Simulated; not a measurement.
# Pr2Ge2Se8Rb2, a composed functional: a self-consistent calculation at fixed positions

Program: an electronic-structure code (development build), plane waves with its own PAW datasets. The cell is a crystal's, with a point defect. It was generated, and needn't be a real material.

## Input

Lengths are in Å, energies in eV and positions fractional. Keys for the starting density, mixing and convergence are left out.

```yaml
crystal:
  lattice:
    - [6.71037, -0.028889, -0.024338]
    - [-0.029661, 6.894482, -0.043906]
    - [-2.782673, -0.041633, 8.461754]
  atoms:
    - { symbol: Pr, position: [0.227244, 0.003852, 0.556575] }
    - { symbol: Pr, position: [0.757586, 0.509452, 0.440702] }
    - { symbol: Ge, position: [0.006559, 0.26104, 0.272187] }
    - { symbol: Se, position: [0.989962, 0.755082, 0.719888] }
    - { symbol: Se, position: [0.042188, 0.274451, 0.733283] }
    - { symbol: Se, position: [0.974482, 0.77493, 0.264751] }
    - { symbol: Se, position: [0.417155, 0.529564, 0.152042] }
    - { symbol: Se, position: [0.585084, 0.037525, 0.848117] }
    - { symbol: Se, position: [0.58057, 0.100279, 0.423162] }
    - { symbol: Se, position: [0.43733, 0.57824, 0.586583] }
    - { symbol: Ge, position: [0.209865, 0.530602, 0.315113] }
    - { symbol: Se, position: [0.784973, 0.034138, 0.685489] }
    - { symbol: Rb, position: [0.267054, 0.998342, 0.064258] }
    - { symbol: Rb, position: [0.746379, 0.522456, 0.939464] }
kpoints:
  mp_grid: { grid: [3, 3, 2], shift: [0.5, 0.5, 0.0] }
magnetization:
  spin_polarized: false
scf:
  occupations: { method: fermi_dirac }
  lower_state_search: "off"
hamiltonian:
  pseudopotentials: { kind: paw }
  xc:
    exchange: { pbe: { weight: 1.0, kappa: 0.6, mu: 0.2543 } }
    correlation: lyp
total_charge: 2
basis:
  ecutwfc: 420
```

## Result

- Free energy: -72965.8987 eV per cell, -5211.8499 eV per atom (its zero depends on the PAW datasets)
- Energy extrapolated to zero smearing: -72965.4618 eV per cell
- Valence electrons: 198
- k-points at the start of the run: 10
- Spin: not polarised

Electrons near each atom are the smooth valence density's integral over a sphere (radii in Å: Pr 1.40, Ge 1.40, Se 1.40, Rb 1.40). The spheres may overlap, only waves up to 11 Å⁻¹ are summed, and the values aren't ionic charges.

| Atom | Electrons |
|---|---|
| Pr 1 | 10.32 |
| Pr 2 | 10.33 |
| Ge 3 | 12.84 |
| Se 4 | 15.05 |
| Se 5 | 15.02 |
| Se 6 | 15.08 |
| Se 7 | 15.03 |
| Se 8 | 15.04 |
| Se 9 | 15.01 |
| Se 10 | 15.00 |
| Ge 11 | 13.35 |
| Se 12 | 15.28 |
| Rb 13 | 7.43 |
| Rb 14 | 7.46 |

Long-wave Fourier components of the smooth valence density, as its integral over the cell times exp(-iG·r), in electrons:

| h k l | d, Å | Re | Im |
|---|---|---|---|
| 0 0 1 | 8.451 | -34.2 | 3.87 |
| 0 1 0 | 6.894 | 0.04 | 0.36 |
| 1 0 0 | 6.367 | 11.5 | 2.47 |
| 1 0 -1 | 6.094 | 19.0 | -2.76 |
| 0 1 -1 | 5.376 | -4.15 | -31.2 |
| 0 1 1 | 5.309 | 3.92 | 33.8 |
| 1 -1 0 | 4.706 | -3.81 | 14.3 |
| 1 1 0 | 4.649 | 7.27 | 21.5 |
| 1 -1 -1 | 4.571 | 9.22 | -0.51 |
| 1 1 -1 | 4.560 | -9.64 | -0.34 |
| 1 0 1 | 4.454 | -25.0 | -0.90 |
| 0 0 2 | 4.226 | -39.8 | -3.82 |
| 1 0 -2 | 4.181 | -30.9 | 1.70 |
| 1 -1 1 | 3.767 | -2.68 | -7.63 |

This state isn't known to be the ground state.
